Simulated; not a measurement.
# Se2Fe2, PBE with spin-orbit coupling: a self-consistent calculation at fixed positions

Program: an electronic-structure code (development build), plane waves with its own PAW datasets. The cell is a known structure type with other elements put in, at an estimated volume, with no exact symmetry. It was generated, and needn't be a real material.

## Input

Lengths are in Å, energies in eV and positions fractional. Keys for the starting density, mixing and convergence are left out.

```yaml
crystal:
  lattice:
    - [-0.026935, 2.785985, 2.751162]
    - [5.49586, 0.037804, 5.41065]
    - [2.759988, 2.752207, 0.006843]
  atoms:
    - { symbol: Se, position: [0.408084, 0.262362, 0.488294] }
    - { symbol: Fe, position: [0.949042, 0.0312195, 0.958647], spin: 3.08, spin_axis: [0.17744, -0.92008, 0.34923] }
    - { symbol: Se, position: [0.408084, 0.762362, 0.488294] }
    - { symbol: Fe, position: [0.949042, 0.5312195, 0.958647], spin: 3.08, spin_axis: [-0.65254, 0.13454, -0.74572] }
kpoints:
  mp_grid: { grid: [6, 3, 6], shift: [0.5, 0.5, 0.5] }
magnetization:
  noncollinear: true
  spin_orbit: true
scf:
  occupations: { method: gaussian, width: 0.0553 }
hamiltonian:
  pseudopotentials: { kind: paw_fr }
  xc: pbe
basis:
  ecutwfc: 420
```

## Result

The moments were held by a constraint that the input above leaves out: spin_locking {"lock_directions": true}.

- Free energy: -19899.1728 eV per cell, -4974.7932 eV per atom (its zero depends on the PAW datasets)
- Energy extrapolated to zero smearing: -19899.1694 eV per cell
- Valence electrons: 64
- k-points at the start of the run: 108
- Spin: spinor wavefunctions
- Total spin moment of the cell: about (-1.7, -2.8, -1.4) μB

Electrons near each atom are the smooth valence density's integral over a sphere (radii in Å: Se 1.40, Fe 1.40). The spheres may overlap, only waves up to 11 Å⁻¹ are summed, and the values aren't ionic charges. The spin moments are the program's own, under a smooth weight round each atom that overlaps its neighbours', so an atom can show some of a neighbour's spin and they needn't add up to the total.

| Atom | Electrons | Spin moment (x, y, z), μB |
|---|---|---|
| Se 1 | 15.00 | -0.02, -0.07, -0.01 |
| Fe 2 | 14.97 | 0.54, -2.85, 1.07 |
| Se 3 | 15.00 | -0.04, -0.04, -0.04 |
| Fe 4 | 14.97 | -2.02, 0.41, -2.31 |

Long-wave Fourier components of the smooth valence density, as the integral over the cell of the density times exp(-iG·r), in electrons:

| h k l | d, Å | Re | Im |
|---|---|---|---|
| 1 0 0 | 3.217 | 3.29 | -5.07 |
| 1 2 1 | 3.175 | 3.11 | -6.45 |
| 0 0 1 | 3.165 | 0.04 | 4.38 |
| 0 2 0 | 3.146 | -0.70 | -5.46 |
| 0 2 1 | 2.767 | 41.9 | -4.54 |
| 1 0 1 | 2.759 | 34.3 | 24.2 |
| 1 2 0 | 2.724 | 39.8 | 6.70 |
| 1 -2 0 | 1.959 | 23.9 | 21.1 |
| 2 2 1 | 1.957 | 21.7 | 21.4 |
| 1 0 -1 | 1.955 | 29.8 | 8.30 |
| 1 2 2 | 1.949 | 27.6 | 15.3 |
| 1 4 1 | 1.928 | 30.1 | 1.64 |
| 0 2 -1 | 1.920 | 27.4 | -13.2 |
| 1 -2 -1 | 1.678 | 2.56 | -1.76 |
